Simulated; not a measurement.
# Si2Ag2Sr, BLYP: a self-consistent calculation at fixed positions

Program: an electronic-structure code (development build), plane waves with its own PAW datasets. The cell is disordered. It was generated, and needn't be a real material.

## Input

Lengths are in Å, energies in eV and positions fractional. Keys for the starting density, mixing and convergence are left out.

```yaml
crystal:
  lattice:
    - [4.634473, 0.555794, -0.050544]
    - [0.557313, 4.342451, 0.218992]
    - [0.103001, 0.474308, 5.101132]
  atoms:
    - { symbol: Si, position: [0.569914, 0.438631, 0.22502] }
    - { symbol: Si, position: [0.223831, 0.229051, 0.080743] }
    - { symbol: Ag, position: [0.998092, 0.745101, 0.377608] }
    - { symbol: Ag, position: [0.486078, 0.679675, 0.624518] }
    - { symbol: Sr, position: [0.793341, 0.043545, 0.854622] }
kpoints:
  mp_grid: { grid: [4, 4, 4], shift: [0.5, 0.5, 0.5] }
magnetization:
  spin_polarized: false
scf:
  occupations: { method: fermi_dirac }
  lower_state_search: "off"
hamiltonian:
  pseudopotentials: { kind: paw }
  xc: blyp
basis:
  ecutwfc: 420
```

## Result

- Free energy: -20044.3714 eV per cell, -4008.8743 eV per atom (its zero depends on the PAW datasets)
- Energy extrapolated to zero smearing: -20044.3467 eV per cell
- Valence electrons: 56
- k-points at the start of the run: 32
- Spin: not polarised

Electrons near each atom are the smooth valence density's integral over a sphere (radii in Å: Si 1.40, Ag 1.40, Sr 1.40). The spheres may overlap, only waves up to 11 Å⁻¹ are summed, and the values aren't ionic charges.

| Atom | Electrons |
|---|---|
| Si 1 | 3.45 |
| Si 2 | 3.37 |
| Ag 3 | 18.22 |
| Ag 4 | 18.27 |
| Sr 5 | 8.35 |

Long-wave Fourier components of the smooth valence density, as its integral over the cell times exp(-iG·r), in electrons:

| h k l | d, Å | Re | Im |
|---|---|---|---|
| 0 0 1 | 5.070 | -16.0 | 2.09 |
| 1 0 0 | 4.527 | 0.18 | 4.05 |
| 0 1 0 | 4.207 | -2.48 | 24.3 |
| 1 1 0 | 3.541 | 9.44 | 6.12 |
| 0 1 1 | 3.493 | 8.33 | -19.8 |
| 1 0 -1 | 3.403 | 3.87 | 19.5 |
| 1 0 1 | 3.351 | -2.47 | -14.0 |
| 1 1 1 | 3.064 | 9.85 | 7.03 |
| 0 1 -1 | 3.031 | 6.12 | -20.2 |
| 1 1 -1 | 2.766 | -15.6 | -5.13 |
| 1 -1 0 | 2.765 | 5.41 | 2.80 |
| 1 -1 -1 | 2.541 | 16.2 | 0.52 |
| 0 0 2 | 2.535 | -0.64 | 2.89 |
| 1 -1 1 | 2.328 | -18.5 | 4.61 |

This state isn't known to be the ground state.
